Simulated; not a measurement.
# Al3TmErSi2, a composed functional: a self-consistent calculation at fixed positions

Program: an electronic-structure code (development build), plane waves with its own PAW datasets. The cell is a crystal's, with a point defect. It was generated, and needn't be a real material.

## Input

Lengths are in Å, energies in eV and positions fractional. Keys for the starting density, mixing and convergence are left out.

```yaml
crystal:
  lattice:
    - [-0.005783, 3.964413, 0.027577]
    - [5.094969, -1.989455, 0.034769]
    - [1.143362, -0.04605, -6.57607]
  atoms:
    - { symbol: Al, position: [0.890239, 0.993569, 0.015345] }
    - { symbol: Tm, position: [0.655774, 0.155993, 0.716768] }
    - { symbol: Er, position: [0.307672, 0.728474, 0.346163] }
    - { symbol: Al, position: [0.283434, 0.592757, 0.880165] }
    - { symbol: Al, position: [0.686034, 0.358229, 0.133083] }
    - { symbol: Si, position: [0.025129, 0.197214, 0.355073] }
    - { symbol: Si, position: [0.874084, 0.808362, 0.650878] }
kpoints:
  mp_grid: { grid: [5, 4, 3], shift: [0.5, 0.5, 0.5] }
magnetization:
  spin_polarized: false
scf:
  occupations: { method: fermi_dirac }
  lower_state_search: standard
hamiltonian:
  pseudopotentials: { kind: paw }
  xc: { exchange: r2scan, correlation: pbe }
basis:
  ecutwfc: 500
```

## Result

- Free energy: -27914.5466 eV per cell, -3987.7924 eV per atom (its zero depends on the PAW datasets)
- Energy extrapolated to zero smearing: -27914.2282 eV per cell
- Valence electrons: 62
- k-points at the start of the run: 30
- Spin: not polarised

Electrons near each atom are the smooth valence density's integral over a sphere (radii in Å: Al 1.40, Tm 1.40, Er 1.40, Si 1.40). The spheres may overlap, only waves up to 11 Å⁻¹ are summed, and the values aren't ionic charges.

| Atom | Electrons |
|---|---|
| Al 1 | 2.25 |
| Tm 2 | 21.21 |
| Er 3 | 20.06 |
| Al 4 | 2.09 |
| Al 5 | 2.26 |
| Si 6 | 3.58 |
| Si 7 | 3.58 |

Long-wave Fourier components of the smooth valence density, as its integral over the cell times exp(-iG·r), in electrons:

| h k l | d, Å | Re | Im |
|---|---|---|---|
| 0 0 1 | 6.586 | -14.1 | 3.89 |
| 0 1 0 | 5.025 | 9.46 | 1.66 |
| 0 1 1 | 4.349 | 23.1 | 5.32 |
| 0 1 -1 | 3.716 | -25.5 | -17.6 |
| 1 -1 0 | 3.688 | -29.6 | 9.46 |
| 1 0 0 | 3.687 | -12.4 | 0.97 |
| 1 -1 -1 | 3.322 | 3.49 | 0.43 |
| 0 0 2 | 3.293 | -20.8 | 7.59 |
| 1 0 1 | 3.283 | -21.5 | 0.44 |
| 1 0 -1 | 3.155 | 28.5 | 9.85 |
| 1 -1 1 | 3.123 | 16.1 | -8.46 |
| 0 1 2 | 2.985 | -24.4 | 1.24 |
| 0 1 -2 | 2.570 | 9.07 | 11.1 |
| 1 -2 0 | 2.559 | -0.35 | -1.42 |

This state isn't known to be the ground state.
